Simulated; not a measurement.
# Cl4Bi2Ag2S2, a composed functional: a self-consistent calculation at fixed positions

Program: an electronic-structure code (development build), plane waves with its own PAW datasets. The cell is a slab in vacuum. It was generated, and needn't be a real material.

## Input

Lengths are in Å, energies in eV and positions fractional. Keys for the starting density, mixing and convergence are left out.

```yaml
crystal:
  lattice:
    - [3.688611, 0.0, 0.0]
    - [0.339635, -8.8969, 0.0]
    - [0.0, 0.0, 19.304914]
  atoms:
    - { symbol: Cl, position: [0.69983, 0.39059, 0.240361] }
    - { symbol: Cl, position: [0.660709, 0.936356, 0.032784] }
    - { symbol: Cl, position: [0.609801, 0.536638, 0.023004] }
    - { symbol: Cl, position: [0.763443, 0.030834, 0.248476] }
    - { symbol: Bi, position: [0.877868, 0.67657, 0.277578] }
    - { symbol: Bi, position: [0.342982, 0.171536, 0.335349] }
    - { symbol: Ag, position: [0.292165, 0.45075, 0.137666] }
    - { symbol: Ag, position: [0.169721, 0.991331, 0.137737] }
    - { symbol: S, position: [0.195391, 0.744718, 0.182293] }
    - { symbol: S, position: [0.200105, 0.247674, 0.079675] }
kpoints:
  mp_grid: { grid: [5, 2, 1], shift: [0.5, 0.5, 0.0] }
magnetization:
  spin_polarized: false
scf:
  occupations: { method: cold, width: 0.0294 }
  lower_state_search: "off"
hamiltonian:
  pseudopotentials: { kind: paw }
  xc: { exchange: r2scan, correlation: pbe }
basis:
  ecutwfc: 500
```

## Result

- Free energy: -46169.5297 eV per cell, -4616.9530 eV per atom (its zero depends on the PAW datasets)
- Energy extrapolated to zero smearing: -46169.5293 eV per cell
- Valence electrons: 108
- k-points at the start of the run: 5
- Spin: not polarised

Electrons near each atom are the smooth valence density's integral over a sphere (radii in Å: Cl 1.28, Bi 1.40, Ag 1.40, S 1.32). The spheres may overlap, only waves up to 11 Å⁻¹ are summed, and the values aren't ionic charges.

| Atom | Electrons |
|---|---|
| Cl 1 | 6.23 |
| Cl 2 | 6.08 |
| Cl 3 | 6.05 |
| Cl 4 | 6.26 |
| Bi 5 | 12.77 |
| Bi 6 | 12.62 |
| Ag 7 | 18.10 |
| Ag 8 | 17.96 |
| S 9 | 5.49 |
| S 10 | 5.16 |

Long-wave Fourier components of the smooth valence density, as its integral over the cell times exp(-iG·r), in electrons:

| h k l | d, Å | Re | Im |
|---|---|---|---|
| 0 0 1 | 19.305 | 36.2 | -79.8 |
| 0 0 2 | 9.652 | -26.6 | -33.1 |
| 0 1 0 | 8.897 | 2.18 | -5.68 |
| 0 1 1 | 8.080 | -6.40 | 0.48 |
| 0 1 -1 | 8.080 | 1.61 | 4.01 |
| 0 1 2 | 6.542 | 2.84 | 0.48 |
| 0 1 -2 | 6.542 | -1.55 | -4.71 |
| 0 0 3 | 6.435 | -5.49 | -4.91 |
| 0 1 3 | 5.214 | -8.70 | -7.47 |
| 0 1 -3 | 5.214 | 13.3 | 2.06 |
| 0 0 4 | 4.826 | -11.3 | -11.7 |
| 0 2 0 | 4.448 | 21.2 | -2.77 |
| 0 2 1 | 4.335 | 20.1 | 3.13 |
| 0 2 -1 | 4.335 | 29.5 | 25.4 |

This state isn't known to be the ground state.
